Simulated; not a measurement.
# F6ReRb2, r2SCAN: a self-consistent calculation at fixed positions

Program: an electronic-structure code (development build), plane waves with its own PAW datasets. The cell is a known structure type with other elements put in, at an estimated volume. It was generated, and needn't be a real material.

## Input

Lengths are in Å, energies in eV and positions fractional. Keys for the starting density, mixing and convergence are left out.

```yaml
crystal:
  lattice:
    - [3.05303, 5.288, 0.0]
    - [-3.05303, 5.288, 0.0]
    - [0.0, 0.0, 4.789088]
  atoms:
    - { symbol: F, position: [0.1617, 0.6766, 0.7724] }
    - { symbol: F, position: [0.1617, 0.1617, 0.7724] }
    - { symbol: F, position: [0.6766, 0.1617, 0.7724] }
    - { symbol: F, position: [0.8383, 0.3234, 0.2276] }
    - { symbol: F, position: [0.3234, 0.8383, 0.2276] }
    - { symbol: F, position: [0.8383, 0.8383, 0.2276] }
    - { symbol: Re, position: [0.0, 0.0, 0.0] }
    - { symbol: Rb, position: [0.3333, 0.3334, 0.3007] }
    - { symbol: Rb, position: [0.6667, 0.6666, 0.6993] }
kpoints:
  mp_grid: { grid: [4, 4, 4], shift: [0.0, 0.0, 0.0] }
magnetization:
  spin_polarized: false
scf:
  occupations: { method: fermi_dirac, width: 0.0276 }
  lower_state_search: "off"
hamiltonian:
  pseudopotentials: { kind: paw }
  xc: r2scan
basis:
  ecutwfc: 500
```

## Result

- Free energy: -22300.7253 eV per cell, -2477.8584 eV per atom (its zero depends on the PAW datasets)
- Energy extrapolated to zero smearing: -22300.6813 eV per cell
- Valence electrons: 75
- k-points at the start of the run: 24
- Spin: not polarised

Electrons near each atom are the smooth valence density's integral over a sphere (radii in Å: F 0.96, Re 1.40, Rb 1.40). The spheres may overlap, only waves up to 11 Å⁻¹ are summed, and the values aren't ionic charges.

| Atom | Electrons |
|---|---|
| F 1 | 6.71 |
| F 2 | 6.71 |
| F 3 | 6.71 |
| F 4 | 6.71 |
| F 5 | 6.71 |
| F 6 | 6.71 |
| Re 7 | 13.62 |
| Rb 8 | 7.45 |
| Rb 9 | 7.45 |

Long-wave Fourier components of the smooth valence density, as its integral over the cell times exp(-iG·r), in electrons:

| h k l | d, Å | Re | Im |
|---|---|---|---|
| 0 1 0 | 5.288 | 13.0 | 0.00 |
| 1 0 0 | 5.288 | 13.0 | 0.00 |
| 1 1 0 | 5.288 | 13.0 | 0.00 |
| 0 0 1 | 4.789 | 12.7 | 0.00 |
| 0 1 1 | 3.550 | 13.0 | 0.00 |
| 0 1 -1 | 3.550 | 10.7 | 0.00 |
| 1 0 1 | 3.550 | 13.0 | 0.00 |
| 1 0 -1 | 3.550 | 10.7 | 0.00 |
| 1 1 1 | 3.550 | 10.7 | 0.00 |
| 1 1 -1 | 3.550 | 13.0 | 0.00 |
| 1 2 0 | 3.053 | 5.71 | 0.00 |
| 1 -1 0 | 3.053 | 5.71 | 0.00 |
| 2 1 0 | 3.053 | 5.71 | 0.00 |
| 0 2 0 | 2.644 | -11.7 | 0.00 |

This state isn't known to be the ground state.
